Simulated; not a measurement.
# Cu2Sc2O4, r2SCAN: a self-consistent calculation at fixed positions

Program: an electronic-structure code (development build), plane waves with its own PAW datasets. The cell matches entry 4000158 of the Crystallography Open Database, at 0.972 times its volume per atom.

## Input

Lengths are in Å, energies in eV and positions fractional. Keys for the starting density, mixing and convergence are left out.

```yaml
crystal:
  lattice:
    - [3.18561963, 0.0, 0.0]
    - [-1.59285934, 2.75891577, 0.0]
    - [0.0, 0.0, 11.2995301]
  atoms:
    - { symbol: Cu, position: [0.3333, 0.6667, 0.25] }
    - { symbol: Cu, position: [0.6666, 0.3333, 0.75] }
    - { symbol: Sc, position: [0.0, 0.0, 0.0] }
    - { symbol: Sc, position: [0.0, 0.0, 0.5] }
    - { symbol: O, position: [0.3333, 0.6667, 0.08943] }
    - { symbol: O, position: [0.6666, 0.3333, 0.58943] }
    - { symbol: O, position: [0.3333, 0.6667, 0.41057] }
    - { symbol: O, position: [0.6667, 0.3334, 0.91057] }
kpoints:
  mp_grid: { grid: [6, 6, 2], shift: [0.0, 0.0, 0.0] }
magnetization:
  spin_polarized: false
scf:
  occupations: { method: fermi_dirac }
hamiltonian:
  pseudopotentials: { kind: paw }
  xc: r2scan
basis:
  ecutwfc: 500
```

## Result

- Free energy: -19828.3359 eV per cell, -2478.5420 eV per atom (its zero depends on the PAW datasets)
- Energy extrapolated to zero smearing: -19828.3359 eV per cell
- Valence electrons: 84
- k-points at the start of the run: 40
- Spin: not polarised

Electrons near each atom are the smooth valence density's integral over a sphere (radii in Å: Cu 1.40, Sc 1.40, O 0.95). The spheres may overlap, only waves up to 11 Å⁻¹ are summed, and the values aren't ionic charges.

| Atom | Electrons |
|---|---|
| Cu 1 | 19.12 |
| Cu 2 | 19.12 |
| Sc 3 | 10.04 |
| Sc 4 | 10.04 |
| O 5 | 5.84 |
| O 6 | 5.84 |
| O 7 | 5.84 |
| O 8 | 5.84 |

Long-wave Fourier components of the smooth valence density, as its integral over the cell times exp(-iG·r), in electrons:

| h k l | d, Å | Re | Im |
|---|---|---|---|
| 0 0 2 | 5.650 | -7.13 | 0.00 |
| 0 0 4 | 2.825 | 29.6 | 0.00 |
| 0 1 0 | 2.759 | -10.9 | 0.00 |
| 1 -1 0 | 2.759 | -10.9 | -0.01 |
| 1 0 0 | 2.759 | -10.9 | -0.01 |
| 0 1 1 | 2.680 | 31.5 | 0.00 |
| 0 1 -1 | 2.680 | -31.5 | 0.00 |
| 1 -1 1 | 2.680 | 31.5 | 0.01 |
| 1 -1 -1 | 2.680 | -31.5 | -0.01 |
| 1 0 1 | 2.680 | -31.5 | -0.01 |
| 1 0 -1 | 2.680 | 31.5 | 0.01 |
| 0 1 2 | 2.479 | 20.3 | 0.00 |
| 0 1 -2 | 2.479 | 20.3 | 0.00 |
| 1 -1 2 | 2.479 | 20.3 | 0.00 |

This state isn't known to be the ground state.
